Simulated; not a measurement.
# Ag4Hg2S4, PBE: a self-consistent calculation at fixed positions

Program: an electronic-structure code (development build), plane waves with its own PAW datasets. The cell is a slab in vacuum. It was generated, and needn't be a real material.

## Input

Lengths are in Å, energies in eV and positions fractional. Keys for the starting density, mixing and convergence are left out.

```yaml
crystal:
  lattice:
    - [3.960262, 0.0, 0.0]
    - [-1.896911, -6.169871, 0.0]
    - [0.0, 0.0, 19.957057]
  atoms:
    - { symbol: Ag, position: [0.624148, 0.402357, 0.226942] }
    - { symbol: Ag, position: [0.38467, 0.077695, 0.032886] }
    - { symbol: Ag, position: [0.341753, 0.574967, 0.119202] }
    - { symbol: Ag, position: [0.658466, 0.900257, 0.306014] }
    - { symbol: Hg, position: [0.974467, 0.013751, 0.179298] }
    - { symbol: Hg, position: [0.010936, 0.472194, 0.371854] }
    - { symbol: S, position: [0.211101, 0.242787, 0.320365] }
    - { symbol: S, position: [0.775874, 0.252574, 0.115461] }
    - { symbol: S, position: [0.782607, 0.785252, 0.017593] }
    - { symbol: S, position: [0.196189, 0.722478, 0.230246] }
kpoints:
  mp_grid: { grid: [5, 3, 1], shift: [0.5, 0.0, 0.0] }
magnetization:
  spin_polarized: false
scf:
  occupations: { method: fermi_dirac }
  lower_state_search: "off"
hamiltonian:
  pseudopotentials: { kind: paw }
  xc: pbe
basis:
  ecutwfc: 420
```

## Result

- Free energy: -61594.0463 eV per cell, -6159.4046 eV per atom (its zero depends on the PAW datasets)
- Energy extrapolated to zero smearing: -61593.9488 eV per cell
- Valence electrons: 140
- k-points at the start of the run: 8
- Spin: not polarised

Electrons near each atom are the smooth valence density's integral over a sphere (radii in Å: Ag 1.40, Hg 1.40, S 1.32). The spheres may overlap, only waves up to 11 Å⁻¹ are summed, and the values aren't ionic charges.

| Atom | Electrons |
|---|---|
| Ag 1 | 18.06 |
| Ag 2 | 17.98 |
| Ag 3 | 17.96 |
| Ag 4 | 17.99 |
| Hg 5 | 18.66 |
| Hg 6 | 18.70 |
| S 7 | 5.52 |
| S 8 | 5.47 |
| S 9 | 5.03 |
| S 10 | 5.35 |

Long-wave Fourier components of the smooth valence density, as its integral over the cell times exp(-iG·r), in electrons:

| h k l | d, Å | Re | Im |
|---|---|---|---|
| 0 0 1 | 19.957 | 31.7 | -101 |
| 0 0 2 | 9.979 | -28.9 | -18.4 |
| 0 0 3 | 6.652 | 12.0 | -6.84 |
| 0 1 0 | 6.170 | 0.29 | -4.71 |
| 0 1 1 | 5.895 | 14.3 | 3.68 |
| 0 1 -1 | 5.895 | 19.6 | -6.86 |
| 0 1 2 | 5.248 | 4.90 | -9.49 |
| 0 1 -2 | 5.248 | 8.30 | 6.96 |
| 0 0 4 | 4.989 | -6.09 | -11.7 |
| 0 1 3 | 4.524 | 8.94 | 12.1 |
| 0 1 -3 | 4.524 | 12.1 | -9.39 |
| 0 0 5 | 3.991 | 11.1 | 7.03 |
| 0 1 4 | 3.880 | 30.7 | -14.5 |
| 0 1 -4 | 3.880 | 19.9 | 7.84 |

This state isn't known to be the ground state.
